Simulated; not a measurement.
# Zn8Sc8, BLYP: a self-consistent calculation at fixed positions

Program: an electronic-structure code (development build), plane waves with its own PAW datasets. The cell is a slab in vacuum. It was generated, and needn't be a real material.

## Input

Lengths are in Å, energies in eV and positions fractional. Keys for the starting density, mixing and convergence are left out.

```yaml
crystal:
  lattice:
    - [3.390886, 0.0, 0.0]
    - [0.004942, -3.350515, 0.0]
    - [0.0, 0.0, 34.833601]
  atoms:
    - { symbol: Zn, position: [0.502539, 0.531757, 0.019004] }
    - { symbol: Zn, position: [0.376033, 0.52877, 0.11594] }
    - { symbol: Zn, position: [0.528797, 0.487201, 0.194784] }
    - { symbol: Zn, position: [0.502522, 0.453617, 0.296587] }
    - { symbol: Zn, position: [0.450697, 0.422333, 0.39139] }
    - { symbol: Zn, position: [0.342792, 0.634572, 0.489626] }
    - { symbol: Zn, position: [0.520749, 0.568115, 0.587016] }
    - { symbol: Zn, position: [0.411994, 0.632672, 0.684882] }
    - { symbol: Sc, position: [0.007271, 0.016078, 0.065955] }
    - { symbol: Sc, position: [0.001669, 0.031681, 0.171183] }
    - { symbol: Sc, position: [0.055292, 0.042239, 0.258249] }
    - { symbol: Sc, position: [0.973489, 0.026779, 0.34895] }
    - { symbol: Sc, position: [0.909627, 0.014025, 0.444117] }
    - { symbol: Sc, position: [0.937381, 0.044753, 0.535721] }
    - { symbol: Sc, position: [0.965821, 0.073993, 0.62599] }
    - { symbol: Sc, position: [0.893386, 0.114958, 0.719798] }
kpoints:
  mp_grid: { grid: [5, 5, 1], shift: [0.5, 0.5, 0.0] }
magnetization:
  spin_polarized: false
scf:
  occupations: { method: cold, width: 0.0679 }
  lower_state_search: "off"
hamiltonian:
  pseudopotentials: { kind: paw }
  xc: blyp
basis:
  ecutwfc: 420
```

## Result

- Free energy: -43763.5090 eV per cell, -2735.2193 eV per atom (its zero depends on the PAW datasets)
- Energy extrapolated to zero smearing: -43763.5088 eV per cell
- Valence electrons: 184
- k-points at the start of the run: 13
- Spin: not polarised

Electrons near each atom are the smooth valence density's integral over a sphere (radii in Å: Zn 1.40, Sc 1.40). The spheres may overlap, only waves up to 11 Å⁻¹ are summed, and the values aren't ionic charges.

| Atom | Electrons |
|---|---|
| Zn 1 | 11.07 |
| Zn 2 | 11.32 |
| Zn 3 | 11.63 |
| Zn 4 | 11.51 |
| Zn 5 | 11.42 |
| Zn 6 | 11.50 |
| Zn 7 | 11.46 |
| Zn 8 | 11.44 |
| Sc 9 | 9.49 |
| Sc 10 | 9.82 |
| Sc 11 | 9.62 |
| Sc 12 | 9.59 |
| Sc 13 | 9.56 |
| Sc 14 | 9.57 |
| Sc 15 | 9.58 |
| Sc 16 | 9.57 |

Long-wave Fourier components of the smooth valence density, as its integral over the cell times exp(-iG·r), in electrons:

| h k l | d, Å | Re | Im |
|---|---|---|---|
| 0 0 1 | 34.834 | -37.2 | -39.9 |
| 0 0 2 | 17.417 | 0.39 | -39.8 |
| 0 0 3 | 11.611 | 13.2 | -11.0 |
| 0 0 4 | 8.708 | 0.87 | 2.80 |
| 0 0 5 | 6.967 | -5.36 | -4.33 |
| 0 0 6 | 5.806 | 7.72 | -15.5 |
| 0 0 7 | 4.976 | 12.4 | -11.4 |
| 0 0 8 | 4.354 | -4.48 | 1.05 |
| 0 0 9 | 3.870 | -19.5 | -9.62 |
| 0 0 10 | 3.483 | 25.0 | 7.16 |
| 1 0 0 | 3.391 | -11.8 | -7.89 |
| 1 0 1 | 3.375 | -11.2 | 2.44 |
| 1 0 -1 | 3.375 | 3.26 | -7.24 |
| 0 1 0 | 3.350 | -11.4 | -2.17 |

This state isn't known to be the ground state.
